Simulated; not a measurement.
# H2Al2B2, r2SCAN: a self-consistent calculation at fixed positions

Program: an electronic-structure code (development build), plane waves with its own PAW datasets. The cell is a known structure type with other elements put in, at an estimated volume, with no exact symmetry. It was generated, and needn't be a real material.

## Input

Lengths are in Å, energies in eV and positions fractional. Keys for the starting density, mixing and convergence are left out.

```yaml
crystal:
  lattice:
    - [2.96232126, 0.05136757, -0.12941369]
    - [1.36960408, -6.17533615, 0.05136162]
    - [0.12538799, 0.05178235, -2.65055949]
  atoms:
    - { symbol: H, position: [0.93105, 0.17835, 0.754143] }
    - { symbol: H, position: [0.073811, 0.825495, 0.236361] }
    - { symbol: Al, position: [0.302716, 0.3957, 0.285906] }
    - { symbol: Al, position: [0.724537, 0.596137, 0.693873] }
    - { symbol: B, position: [0.463638, 0.079676, 0.224733] }
    - { symbol: B, position: [0.539171, 0.924399, 0.732669] }
kpoints:
  mp_grid: { grid: [6, 3, 7], shift: [0.0, 0.5, 0.0] }
magnetization:
  spin_polarized: false
scf:
  occupations: { method: fermi_dirac, width: 0.0478 }
  lower_state_search: "off"
hamiltonian:
  pseudopotentials: { kind: paw }
  xc: r2scan
basis:
  ecutwfc: 500
```

## Result

- Free energy: -1417.8424 eV per cell, -236.3071 eV per atom (its zero depends on the PAW datasets)
- Energy extrapolated to zero smearing: -1417.8366 eV per cell
- Valence electrons: 14
- k-points at the start of the run: 64
- Spin: not polarised

Electrons near each atom are the smooth valence density's integral over a sphere (radii in Å: H 0.66, Al 1.40, B 1.15). The spheres may overlap, only waves up to 11 Å⁻¹ are summed, and the values aren't ionic charges.

| Atom | Electrons |
|---|---|
| H 1 | 0.52 |
| H 2 | 0.51 |
| Al 3 | 3.06 |
| Al 4 | 2.98 |
| B 5 | 3.22 |
| B 6 | 3.17 |

Long-wave Fourier components of the smooth valence density, as its integral over the cell times exp(-iG·r), in electrons:

| h k l | d, Å | Re | Im |
|---|---|---|---|
| 0 1 0 | 6.195 | 1.83 | -0.16 |
| 0 2 0 | 3.098 | 1.24 | -0.01 |
| 1 0 0 | 2.893 | -1.87 | 0.02 |
| 1 1 0 | 2.850 | -2.05 | 0.06 |
| 0 0 1 | 2.641 | -0.06 | -0.02 |
| 0 1 -1 | 2.462 | 0.37 | -0.11 |
| 1 -1 0 | 2.439 | -1.28 | -0.03 |
| 0 1 1 | 2.399 | 0.08 | -0.10 |
| 1 2 0 | 2.365 | -1.41 | 0.07 |
| 0 3 0 | 2.065 | -0.92 | 0.01 |
| 1 0 1 | 2.051 | -0.45 | -0.04 |
| 0 2 -1 | 2.046 | 0.43 | -0.11 |
| 1 1 1 | 2.018 | 0.49 | 0.04 |
| 0 2 1 | 1.975 | -0.34 | -0.09 |

This state isn't known to be the ground state.
